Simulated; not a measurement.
# F6FeNb, r2SCAN: a self-consistent calculation at fixed positions

Program: an electronic-structure code (development build), plane waves with its own PAW datasets. The cell is a slab in vacuum. It was generated, and needn't be a real material.

## Input

Lengths are in Å, energies in eV and positions fractional. Keys for the starting density, mixing and convergence are left out.

```yaml
crystal:
  lattice:
    - [5.273926, 0.0, 0.0]
    - [-2.630288, 4.827396, 0.0]
    - [0.0, 0.0, 20.71151725]
  atoms:
    - { symbol: F, position: [0.267605, 0.195782, 0.45418708] }
    - { symbol: F, position: [0.573097, 0.039612, 0.53456179] }
    - { symbol: F, position: [0.782556, 0.244529, 0.41039968] }
    - { symbol: F, position: [0.023986, 0.573098, 0.50773808] }
    - { symbol: F, position: [0.706659, 0.682763, 0.43767475] }
    - { symbol: F, position: [0.514043, 0.511805, 0.55124181] }
    - { symbol: Fe, position: [0.353344, 0.737166, 0.58960032], spin: 4.0 }
    - { symbol: Nb, position: [0.655829, 0.384117, 0.48706291], spin: 1.0 }
kpoints:
  mp_grid: { grid: [4, 4, 1], shift: [0.0, 0.5, 0.0] }
magnetization:
  spin_polarized: true
scf:
  occupations: { method: fermi_dirac, width: 0.018 }
hamiltonian:
  pseudopotentials: { kind: paw }
  xc: r2scan
efield:
  axis: 3
  dipole_correction: true
basis:
  ecutwfc: 500
```

## Result

- Free energy: -13909.7005 eV per cell, -1738.7126 eV per atom (its zero depends on the PAW datasets)
- Energy extrapolated to zero smearing: -13909.7005 eV per cell
- Valence electrons: 71
- k-points at the start of the run: 8
- Spin: collinear
- Total spin moment of the cell: about 5.0 μB

Electrons near each atom are the smooth valence density's integral over a sphere (radii in Å: F 0.96, Fe 1.40, Nb 1.40). The spheres may overlap, only waves up to 11 Å⁻¹ are summed, and the values aren't ionic charges. The spin moments are the program's own, from other spheres that don't overlap.

| Atom | Electrons | Spin moment, μB |
|---|---|---|
| F 1 | 6.72 | 0.00 |
| F 2 | 6.81 | 0.08 |
| F 3 | 6.67 | 0.01 |
| F 4 | 6.86 | 0.03 |
| F 5 | 6.74 | 0.01 |
| F 6 | 6.87 | 0.04 |
| Fe 7 | 15.15 | 3.38 |
| Nb 8 | 12.66 | 0.01 |

Long-wave Fourier components of the smooth valence density, as its integral over the cell times exp(-iG·r), in electrons:

| h k l | d, Å | Re | Im |
|---|---|---|---|
| 0 0 1 | 20.712 | -65.4 | 2.96 |
| 0 0 2 | 10.356 | 50.4 | -4.56 |
| 0 0 3 | 6.904 | -30.6 | 4.23 |
| 0 0 4 | 5.178 | 11.3 | -2.35 |
| 0 1 0 | 4.827 | -14.2 | 2.38 |
| 0 1 1 | 4.701 | 3.01 | -1.85 |
| 0 1 -1 | 4.701 | 24.2 | -0.40 |
| 1 0 0 | 4.631 | -20.0 | 5.27 |
| 1 -1 0 | 4.626 | -11.3 | -3.02 |
| 1 0 1 | 4.519 | 27.6 | -12.2 |
| 1 0 -1 | 4.519 | 8.71 | 1.04 |
| 1 -1 1 | 4.514 | 3.64 | -1.21 |
| 1 -1 -1 | 4.514 | 15.5 | 9.94 |
| 0 1 2 | 4.375 | 5.69 | -0.93 |

This state isn't known to be the ground state.
